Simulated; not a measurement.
# Tb2, a composed functional: a self-consistent calculation at fixed positions

Program: an electronic-structure code (development build), plane waves with its own PAW datasets. The cell is a known structure type with other elements put in, then strained and with its atoms displaced. It was generated, and needn't be a real material.

## Input

Lengths are in Å, energies in eV and positions fractional. Keys for the starting density, mixing and convergence are left out.

```yaml
crystal:
  lattice:
    - [1.780881, 3.201531, 0.082015]
    - [-1.818944, 3.223506, 0.028237]
    - [0.084423, 0.099927, 5.810343]
  atoms:
    - { symbol: Tb, position: [0.427151, 0.254081, 0.235923] }
    - { symbol: Tb, position: [0.617539, 0.605702, 0.699725] }
kpoints:
  mp_grid: { grid: [6, 6, 3], shift: [0.0, 0.0, 0.0] }
magnetization:
  spin_polarized: false
scf:
  occupations: { method: fermi_dirac }
  lower_state_search: standard
hamiltonian:
  pseudopotentials: { kind: paw }
  xc: { exchange: r2scan, correlation: pbesol }
basis:
  ecutwfc: 500
```

## Result

- Free energy: -19925.0875 eV per cell, -9962.5437 eV per atom (its zero depends on the PAW datasets)
- Energy extrapolated to zero smearing: -19924.9566 eV per cell
- Valence electrons: 38
- k-points at the start of the run: 56
- Spin: not polarised

Electrons near each atom are the smooth valence density's integral over a sphere (radii in Å: Tb 1.40). The spheres may overlap, only waves up to 11 Å⁻¹ are summed, and the values aren't ionic charges.

| Atom | Electrons |
|---|---|
| Tb 1 | 16.78 |
| Tb 2 | 16.78 |

Long-wave Fourier components of the smooth valence density, as its integral over the cell times exp(-iG·r), in electrons:

| h k l | d, Å | Re | Im |
|---|---|---|---|
| 0 0 1 | 5.806 | -3.65 | -0.75 |
| 1 1 0 | 3.211 | -3.02 | -0.94 |
| 0 1 0 | 3.156 | -9.69 | -4.56 |
| 1 0 0 | 3.122 | -19.4 | 2.74 |
| 0 0 2 | 2.903 | -20.1 | -8.59 |
| 1 1 1 | 2.852 | 19.4 | 10.7 |
| 1 0 1 | 2.800 | -10.1 | -0.63 |
| 0 1 -1 | 2.784 | 19.8 | 4.82 |
| 1 1 -1 | 2.769 | -20.9 | -2.05 |
| 0 1 1 | 2.763 | -14.5 | -10.8 |
| 1 0 -1 | 2.702 | 13.1 | -4.66 |
| 1 1 2 | 2.191 | -1.19 | -1.01 |
| 1 0 2 | 2.173 | 15.6 | 4.21 |
| 0 1 -2 | 2.146 | 4.11 | 0.15 |

This state isn't known to be the ground state.
